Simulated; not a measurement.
# OCHF, r2SCAN: a self-consistent calculation at fixed positions

Program: an electronic-structure code (development build), plane waves with its own PAW datasets. The system is an isolated atom, molecule or cluster in a periodic box.

## Input

Lengths are in Å, energies in eV and positions fractional. Keys for the starting density, mixing and convergence are left out.

```yaml
crystal:
  lattice:
    - [11.130277, 0.0, 0.0]
    - [0.0, 10.244293, 0.0]
    - [0.0, 0.0, 11.512043]
  atoms:
    - { symbol: O, position: [0.429711542, 0.460888766, 0.589866081] }
    - { symbol: C, position: [0.482128068, 0.512458668, 0.508223299] }
    - { symbol: H, position: [0.575798588, 0.534530439, 0.515908288] }
    - { symbol: F, position: [0.424201412, 0.539111234, 0.410133919] }
kpoints:
  mp_grid: { grid: [1, 1, 1], shift: [0.0, 0.0, 0.0] }
magnetization:
  spin_polarized: false
scf:
  occupations: { method: fermi_dirac, width: 0.0351 }
  lower_state_search: "off"
hamiltonian:
  pseudopotentials: { kind: paw }
  xc: r2scan
basis:
  ecutwfc: 500
```

## Result

- Free energy: -1644.2684 eV per cell, -411.0671 eV per atom (its zero depends on the PAW datasets)
- Energy extrapolated to zero smearing: -1644.2684 eV per cell
- Valence electrons: 18
- k-points at the start of the run: 1
- Spin: not polarised

Electrons near each atom are the smooth valence density's integral over a sphere (radii in Å: O 0.95, C 1.06, H 0.66, F 0.96). The spheres may overlap, only waves up to 11 Å⁻¹ are summed, and the values aren't ionic charges.

| Atom | Electrons |
|---|---|
| O 1 | 5.92 |
| C 2 | 5.45 |
| H 3 | 0.89 |
| F 4 | 6.86 |

Long-wave Fourier components of the smooth valence density, as its integral over the cell times exp(-iG·r), in electrons:

| h k l | d, Å | Re | Im |
|---|---|---|---|
| 0 0 1 | 11.512 | -15.5 | -0.16 |
| 1 0 0 | 11.130 | -16.0 | -5.83 |
| 0 1 0 | 10.244 | -17.0 | 0.65 |
| 1 0 1 | 8.002 | 13.5 | 4.89 |
| 1 0 -1 | 8.002 | 14.1 | 4.71 |
| 0 1 1 | 7.653 | 16.3 | -0.44 |
| 0 1 -1 | 7.653 | 12.9 | -0.78 |
| 1 1 0 | 7.538 | 15.2 | 4.91 |
| 1 -1 0 | 7.538 | 15.0 | 6.07 |
| 1 1 1 | 6.306 | -14.2 | -4.82 |
| 1 1 -1 | 6.306 | -11.9 | -3.16 |
| 1 -1 1 | 6.306 | -11.2 | -4.44 |
| 1 -1 -1 | 6.306 | -14.7 | -5.70 |
| 0 0 2 | 5.756 | 9.08 | 0.29 |

This state isn't known to be the ground state.
